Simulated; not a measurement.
# S2Br2Gd2, a composed functional: a self-consistent calculation at fixed positions

Program: an electronic-structure code (development build), plane waves with its own PAW datasets. The cell is a known structure type with other elements put in, at an estimated volume. It was generated, and needn't be a real material.

## Input

Lengths are in Å, energies in eV and positions fractional. Keys for the starting density, mixing and convergence are left out.

```yaml
crystal:
  lattice:
    - [4.249101, 0.0, 0.0]
    - [0.0, 4.249101, 0.0]
    - [0.0, 0.0, 7.60338]
  atoms:
    - { symbol: S, position: [0.25, 0.25, 0.645], spin: 0.0 }
    - { symbol: S, position: [0.75, 0.75, 0.355], spin: 0.0 }
    - { symbol: Br, position: [0.75, 0.25, 0.0], spin: 0.0 }
    - { symbol: Br, position: [0.25, 0.75, 0.0], spin: 0.0 }
    - { symbol: Gd, position: [0.25, 0.25, 0.2295], spin: 7.0 }
    - { symbol: Gd, position: [0.75, 0.75, 0.7705], spin: 7.0 }
kpoints:
  mp_grid: { grid: [3, 3, 1], shift: [0, 0, 0] }
magnetization:
  spin_polarized: true
scf:
  occupations: { method: fermi_dirac }
hamiltonian:
  pseudopotentials: { kind: paw }
  xc: { preset: r2scan0, exx: 0.207 }
basis:
  ecutwfc: 500
```

## Result

The hybrid ran on the mesh above. Its free energy and density were then corrected to a 4×4×3 mesh, by adding the change that an r2SCAN run showed between the two meshes.

- Free energy: -26095.3622 eV per cell, -4349.2270 eV per atom (its zero depends on the PAW datasets)
- Valence electrons: 62
- k-points at the start of the run: 3
- Spin: collinear
- Total spin moment of the cell: about 14.0 μB

Electrons near each atom are the smooth valence density's integral over a sphere (radii in Å: S 1.32, Br 1.40, Gd 1.40). The spheres may overlap, only waves up to 11 Å⁻¹ are summed, and the values aren't ionic charges. The spin moments are the program's own, from other spheres that don't overlap.

| Atom | Electrons | Spin moment, μB |
|---|---|---|
| S 1 | 5.26 | -0.07 |
| S 2 | 5.26 | -0.07 |
| Br 3 | 6.48 | -0.03 |
| Br 4 | 6.48 | -0.03 |
| Gd 5 | 15.58 | 7.01 |
| Gd 6 | 15.58 | 7.01 |

Long-wave Fourier components of the smooth valence density, as its integral over the cell times exp(-iG·r), in electrons:

| h k l | d, Å | Re | Im |
|---|---|---|---|
| 0 0 1 | 7.603 | 9.59 | 0.00 |
| 0 0 2 | 3.802 | -17.4 | 0.00 |
| 0 1 1 | 3.709 | -18.2 | 0.00 |
| 0 1 -1 | 3.709 | 18.2 | 0.00 |
| 1 0 1 | 3.709 | -18.2 | 0.00 |
| 1 0 -1 | 3.709 | 18.2 | 0.00 |
| 1 1 0 | 3.005 | -20.2 | 0.00 |
| 1 -1 0 | 3.005 | 20.2 | 0.00 |
| 0 1 2 | 2.833 | -9.76 | 0.00 |
| 0 1 -2 | 2.833 | 9.76 | 0.00 |
| 1 0 2 | 2.833 | -9.76 | 0.00 |
| 1 0 -2 | 2.833 | 9.76 | 0.00 |
| 1 1 1 | 2.794 | 5.34 | 0.00 |
| 1 1 -1 | 2.794 | 5.34 | 0.00 |

This state isn't known to be the ground state.
